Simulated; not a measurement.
# S4Na2Cr2, LDA: a self-consistent calculation at fixed positions

Program: an electronic-structure code (development build), plane waves with its own PAW datasets. The cell is strained, with displaced atoms. It was generated, and needn't be a real material.

## Input

Lengths are in Å, energies in eV and positions fractional. Keys for the starting density, mixing and convergence are left out.

```yaml
crystal:
  lattice:
    - [5.250586, 3.067607, 0.018308]
    - [-1.718029, 3.011892, 0.010963]
    - [1.757021, 1.050002, 6.522586]
  atoms:
    - { symbol: S, position: [0.220246, 0.482605, 0.785338] }
    - { symbol: S, position: [0.7217, 0.021074, 0.798154] }
    - { symbol: S, position: [0.25754, 0.01624, 0.213815] }
    - { symbol: S, position: [0.739069, 0.435449, 0.221461] }
    - { symbol: Na, position: [0.9783, 0.520431, 0.546054] }
    - { symbol: Na, position: [0.503571, 0.974987, 0.491049] }
    - { symbol: Cr, position: [0.023988, 0.048638, 0.984123] }
    - { symbol: Cr, position: [0.523663, 0.48768, 0.978134] }
kpoints:
  mp_grid: { grid: [3, 5, 3], shift: [0.5, 0.0, 0.0] }
magnetization:
  spin_polarized: false
scf:
  occupations: { method: methfessel_paxton, width: 0.0758 }
  lower_state_search: "off"
hamiltonian:
  pseudopotentials: { kind: paw }
  xc: lda
basis:
  ecutwfc: 420
```

## Result

- Free energy: -13061.7412 eV per cell, -1632.7176 eV per atom (its zero depends on the PAW datasets)
- Energy extrapolated to zero smearing: -13061.7412 eV per cell
- Valence electrons: 70
- k-points at the start of the run: 23
- Spin: not polarised

Electrons near each atom are the smooth valence density's integral over a sphere (radii in Å: S 1.32, Na 1.40, Cr 1.40). The spheres may overlap, only waves up to 11 Å⁻¹ are summed, and the values aren't ionic charges.

| Atom | Electrons |
|---|---|
| S 1 | 5.49 |
| S 2 | 5.54 |
| S 3 | 5.27 |
| S 4 | 5.31 |
| Na 5 | 8.46 |
| Na 6 | 8.45 |
| Cr 7 | 13.51 |
| Cr 8 | 13.53 |

Long-wave Fourier components of the smooth valence density, as the integral over the cell of the density times exp(-iG·r), in electrons:

| h k l | d, Å | Re | Im |
|---|---|---|---|
| 0 0 1 | 6.516 | 13.7 | 4.68 |
| 1 0 0 | 5.796 | -0.60 | 1.26 |
| 1 0 1 | 5.177 | 0.02 | 1.72 |
| 1 0 -1 | 3.798 | 0.52 | -3.57 |
| 0 1 0 | 3.467 | -0.25 | -4.33 |
| 1 0 2 | 3.298 | -1.04 | -4.19 |
| 0 0 2 | 3.258 | 20.9 | 2.29 |
| 0 1 1 | 3.069 | -0.74 | -8.80 |
| 0 1 -1 | 3.053 | 0.23 | -2.97 |
| 2 0 1 | 3.007 | 4.52 | -3.53 |
| 1 1 0 | 2.986 | 4.36 | -5.53 |
| 1 -1 0 | 2.965 | 3.61 | -1.16 |
| 2 0 0 | 2.898 | 20.8 | -5.95 |
| 1 1 1 | 2.897 | 21.1 | -4.48 |

This state isn't known to be the ground state. Spin polarisation was switched off, and a magnetic state may lie much lower.
